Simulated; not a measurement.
# PaO2, r2SCAN: a self-consistent calculation at fixed positions

Program: an electronic-structure code (development build), plane waves with its own PAW datasets. The cell is strained, with displaced atoms. It was generated, and needn't be a real material.

## Input

Lengths are in Å, energies in eV and positions fractional. Keys for the starting density, mixing and convergence are left out.

```yaml
crystal:
  lattice:
    - [-0.070262, 2.748133, 2.848732]
    - [2.750837, -0.055595, 2.834065]
    - [2.662754, 2.645383, 0.032487]
  atoms:
    - { symbol: Pa, position: [0.009962, 0.018578, 0.994839] }
    - { symbol: O, position: [0.243939, 0.269932, 0.248852] }
    - { symbol: O, position: [0.706902, 0.739397, 0.732518] }
kpoints:
  mp_grid: { grid: [6, 6, 6], shift: [0.0, 0.0, 0.0] }
magnetization:
  spin_polarized: false
scf:
  occupations: { method: gaussian, width: 0.2722 }
  lower_state_search: "off"
hamiltonian:
  pseudopotentials: { kind: paw }
  xc: r2scan
basis:
  ecutwfc: 500
```

## Result

- Free energy: -14800.7178 eV per cell, -4933.5726 eV per atom (its zero depends on the PAW datasets)
- Energy extrapolated to zero smearing: -14800.6632 eV per cell
- Valence electrons: 25
- k-points at the start of the run: 112
- Spin: not polarised

Electrons near each atom are the smooth valence density's integral over a sphere (radii in Å: Pa 1.40, O 0.95). The spheres may overlap, only waves up to 11 Å⁻¹ are summed, and the values aren't ionic charges.

| Atom | Electrons |
|---|---|
| Pa 1 | 9.73 |
| O 2 | 5.77 |
| O 3 | 5.77 |

Long-wave Fourier components of the smooth valence density, as the integral over the cell of the density times exp(-iG·r), in electrons:

| h k l | d, Å | Re | Im |
|---|---|---|---|
| 1 0 0 | 3.264 | 4.32 | -0.52 |
| 0 1 0 | 3.241 | 4.42 | -0.60 |
| 1 1 1 | 3.151 | 7.47 | -0.31 |
| 0 0 1 | 3.102 | 4.53 | 0.13 |
| 1 1 0 | 2.825 | -4.31 | -1.84 |
| 0 1 1 | 2.738 | -4.45 | -0.59 |
| 1 0 1 | 2.721 | -4.23 | -1.90 |
| 1 -1 0 | 1.989 | 7.64 | 1.20 |
| 2 1 1 | 1.977 | 6.86 | 1.53 |
| 1 2 1 | 1.973 | 7.11 | 0.45 |
| 1 0 -1 | 1.959 | 7.45 | 0.43 |
| 0 1 -1 | 1.943 | 7.33 | -0.74 |
| 1 1 2 | 1.877 | 6.40 | 1.12 |
| 2 1 0 | 1.707 | 2.22 | 0.24 |

This state isn't known to be the ground state.
